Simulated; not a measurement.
# RbF3V, a composed functional: a self-consistent calculation at fixed positions

Program: an electronic-structure code (development build), plane waves with its own PAW datasets. The cell is strained, with displaced atoms. It was generated, and needn't be a real material.

## Input

Lengths are in Å, energies in eV and positions fractional. Keys for the starting density, mixing and convergence are left out.

```yaml
crystal:
  lattice:
    - [4.151518, -0.004733, 0.00743]
    - [-0.004733, 4.183329, -0.111447]
    - [0.00743, -0.111447, 4.24562]
  atoms:
    - { symbol: Rb, position: [0.990685, 0.996876, 0.006141] }
    - { symbol: F, position: [0.509049, 0.495642, 0.010116] }
    - { symbol: F, position: [0.962847, 0.490875, 0.503537] }
    - { symbol: F, position: [0.489197, 0.011504, 0.508977] }
    - { symbol: V, position: [0.49355, 0.499161, 0.505001], spin: 2.0 }
kpoints:
  mp_grid: { grid: [3, 3, 3], shift: [0, 0, 0] }
magnetization:
  spin_polarized: true
scf:
  occupations: { method: fermi_dirac }
hamiltonian:
  pseudopotentials: { kind: paw }
  xc: { preset: r2scan0, exx: 0.189 }
basis:
  ecutwfc: 500
```

## Result

The hybrid ran on the mesh above. Its free energy and density were then corrected to a 4×4×4 mesh, by adding the change that an r2SCAN run showed between the two meshes.

- Free energy: -8629.2781 eV per cell, -1725.8556 eV per atom (its zero depends on the PAW datasets)
- Valence electrons: 43
- k-points at the start of the run: 14
- Spin: collinear
- Total spin moment of the cell: about 3.0 μB

Electrons near each atom are the smooth valence density's integral over a sphere (radii in Å: Rb 1.40, F 0.96, V 1.40). The spheres may overlap, only waves up to 11 Å⁻¹ are summed, and the values aren't ionic charges. The spin moments are the program's own, from other spheres that don't overlap.

| Atom | Electrons | Spin moment, μB |
|---|---|---|
| Rb 1 | 7.48 | 0.00 |
| F 2 | 6.77 | 0.02 |
| F 3 | 6.80 | 0.03 |
| F 4 | 6.78 | 0.03 |
| V 5 | 12.24 | 2.18 |

Long-wave Fourier components of the smooth valence density, as its integral over the cell times exp(-iG·r), in electrons:

| h k l | d, Å | Re | Im |
|---|---|---|---|
| 0 0 1 | 4.241 | -10.5 | 0.18 |
| 0 1 0 | 4.179 | -10.5 | -0.93 |
| 1 0 0 | 4.152 | -10.6 | 1.33 |
| 0 1 -1 | 3.059 | 7.14 | 0.59 |
| 1 0 1 | 2.972 | 7.08 | -0.28 |
| 1 0 -1 | 2.962 | 6.99 | 0.24 |
| 1 -1 0 | 2.948 | 6.97 | -1.76 |
| 1 1 0 | 2.942 | 7.05 | -1.03 |
| 0 1 1 | 2.901 | 6.77 | 0.81 |
| 1 -1 1 | 2.467 | 10.4 | 0.42 |
| 1 1 -1 | 2.458 | 10.2 | 1.73 |
| 1 1 1 | 2.379 | 9.88 | 0.55 |
| 1 -1 -1 | 2.377 | 9.89 | 1.53 |
| 0 0 2 | 2.121 | 21.2 | -1.78 |

This state isn't known to be the ground state. A hybrid can settle in a wrong state on a partly filled d or f shell, so these values are doubtful.
